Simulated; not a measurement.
# TbCa, PBEsol: a self-consistent calculation at fixed positions

Program: an electronic-structure code (development build), plane waves with its own PAW datasets. The cell is a known structure type with other elements put in, at an estimated volume. It was generated, and needn't be a real material.

## Input

Lengths are in Å, energies in eV and positions fractional. Keys for the starting density, mixing and convergence are left out.

```yaml
crystal:
  lattice:
    - [0.0, 2.84034713, 2.84034713]
    - [2.84034713, 0.0, 2.84034713]
    - [2.84034713, 2.84034713, 0.0]
  atoms:
    - { symbol: Tb, position: [0.0, 0.0, 0.0] }
    - { symbol: Ca, position: [0.5, 0.5, 0.5] }
kpoints:
  mp_grid: { grid: [6, 6, 6], shift: [0.0, 0.0, 0.0] }
magnetization:
  spin_polarized: false
scf:
  occupations: { method: fermi_dirac }
  lower_state_search: "off"
hamiltonian:
  pseudopotentials: { kind: paw }
  xc: pbesol
basis:
  ecutwfc: 420
```

## Result

- Free energy: -11623.9894 eV per cell, -5811.9947 eV per atom (its zero depends on the PAW datasets)
- Energy extrapolated to zero smearing: -11623.5983 eV per cell
- Valence electrons: 29
- k-points at the start of the run: 16
- Spin: not polarised

Electrons near each atom are the smooth valence density's integral over a sphere (radii in Å: Tb 1.40, Ca 1.40). The spheres may overlap, only waves up to 11 Å⁻¹ are summed, and the values aren't ionic charges.

| Atom | Electrons |
|---|---|
| Tb 1 | 17.14 |
| Ca 2 | 8.92 |

Long-wave Fourier components of the smooth valence density, as its integral over the cell times exp(-iG·r), in electrons:

| h k l | d, Å | Re | Im |
|---|---|---|---|
| 0 0 1 | 3.280 | 6.39 | 0.00 |
| 0 1 0 | 3.280 | 6.39 | 0.00 |
| 1 0 0 | 3.280 | 6.39 | 0.00 |
| 1 1 1 | 3.280 | 6.39 | 0.00 |
| 0 1 1 | 2.840 | 16.4 | 0.00 |
| 1 0 1 | 2.840 | 16.4 | 0.00 |
| 1 1 0 | 2.840 | 16.4 | 0.00 |
| 0 1 -1 | 2.008 | 11.5 | 0.00 |
| 1 0 -1 | 2.008 | 11.5 | 0.00 |
| 1 1 2 | 2.008 | 11.5 | 0.00 |
| 1 2 1 | 2.008 | 11.5 | 0.00 |
| 1 -1 0 | 2.008 | 11.5 | 0.00 |
| 2 1 1 | 2.008 | 11.5 | 0.00 |
| 0 1 2 | 1.713 | 3.37 | 0.00 |

This state isn't known to be the ground state.
